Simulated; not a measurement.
# Sn4Gd4Ni4, r2SCAN: a self-consistent calculation at fixed positions

Program: an electronic-structure code (development build), plane waves with its own PAW datasets. The cell is a slab in vacuum. It was generated, and needn't be a real material.

## Input

Lengths are in Å, energies in eV and positions fractional. Keys for the starting density, mixing and convergence are left out.

```yaml
crystal:
  lattice:
    - [4.596752, 0.0, 0.0]
    - [0.001277, -7.423099, 0.0]
    - [0.0, 0.0, 23.59922716]
  atoms:
    - { symbol: Sn, position: [0.224053, 0.304561, 0.63981871] }
    - { symbol: Sn, position: [0.771953, 0.20304, 0.45358108] }
    - { symbol: Sn, position: [0.213327, 0.811278, 0.5202914] }
    - { symbol: Sn, position: [0.758706, 0.666566, 0.36018129] }
    - { symbol: Gd, position: [0.233622, 0.968608, 0.39819682] }
    - { symbol: Gd, position: [0.653807, 0.460974, 0.55624643] }
    - { symbol: Gd, position: [0.268307, 0.51291, 0.42592324] }
    - { symbol: Gd, position: [0.762627, 0.045036, 0.58386664] }
    - { symbol: Ni, position: [0.209982, 0.174315, 0.51388328] }
    - { symbol: Ni, position: [0.762638, 0.343622, 0.3657356] }
    - { symbol: Ni, position: [0.249493, 0.681269, 0.63821397] }
    - { symbol: Ni, position: [0.705758, 0.741566, 0.47463262] }
kpoints:
  mp_grid: { grid: [4, 3, 1], shift: [0.0, 0.5, 0.0] }
magnetization:
  spin_polarized: false
scf:
  occupations: { method: fermi_dirac }
hamiltonian:
  pseudopotentials: { kind: paw }
  xc: r2scan
efield:
  axis: 3
  dipole_correction: true
basis:
  ecutwfc: 500
```

## Result

- Free energy: -84888.0636 eV per cell, -7074.0053 eV per atom (its zero depends on the PAW datasets)
- Energy extrapolated to zero smearing: -84887.6934 eV per cell
- Valence electrons: 200
- k-points at the start of the run: 7
- Spin: not polarised

Electrons near each atom are the smooth valence density's integral over a sphere (radii in Å: Sn 1.40, Gd 1.40, Ni 1.38). The spheres may overlap, only waves up to 11 Å⁻¹ are summed, and the values aren't ionic charges.

| Atom | Electrons |
|---|---|
| Sn 1 | 12.21 |
| Sn 2 | 12.52 |
| Sn 3 | 12.44 |
| Sn 4 | 12.39 |
| Gd 5 | 15.82 |
| Gd 6 | 15.84 |
| Gd 7 | 15.89 |
| Gd 8 | 15.85 |
| Ni 9 | 17.59 |
| Ni 10 | 17.63 |
| Ni 11 | 17.09 |
| Ni 12 | 17.58 |

Long-wave Fourier components of the smooth valence density, as its integral over the cell times exp(-iG·r), in electrons:

| h k l | d, Å | Re | Im |
|---|---|---|---|
| 0 0 1 | 23.599 | -166 | -6.71 |
| 0 0 2 | 11.800 | 85.2 | 10.8 |
| 0 0 3 | 7.866 | -6.00 | -10.5 |
| 0 1 0 | 7.423 | -12.5 | -2.11 |
| 0 1 1 | 7.081 | 5.90 | 5.90 |
| 0 1 -1 | 7.081 | 5.26 | -1.67 |
| 0 1 2 | 6.283 | 7.88 | -7.84 |
| 0 1 -2 | 6.283 | 11.0 | 4.46 |
| 0 0 4 | 5.900 | -32.3 | 5.85 |
| 0 1 3 | 5.399 | -15.5 | 6.61 |
| 0 1 -3 | 5.399 | -24.8 | -6.52 |
| 0 0 5 | 4.720 | 23.3 | 1.26 |
| 0 1 4 | 4.619 | 8.68 | -2.45 |
| 0 1 -4 | 4.619 | 27.6 | 8.47 |

This state isn't known to be the ground state.
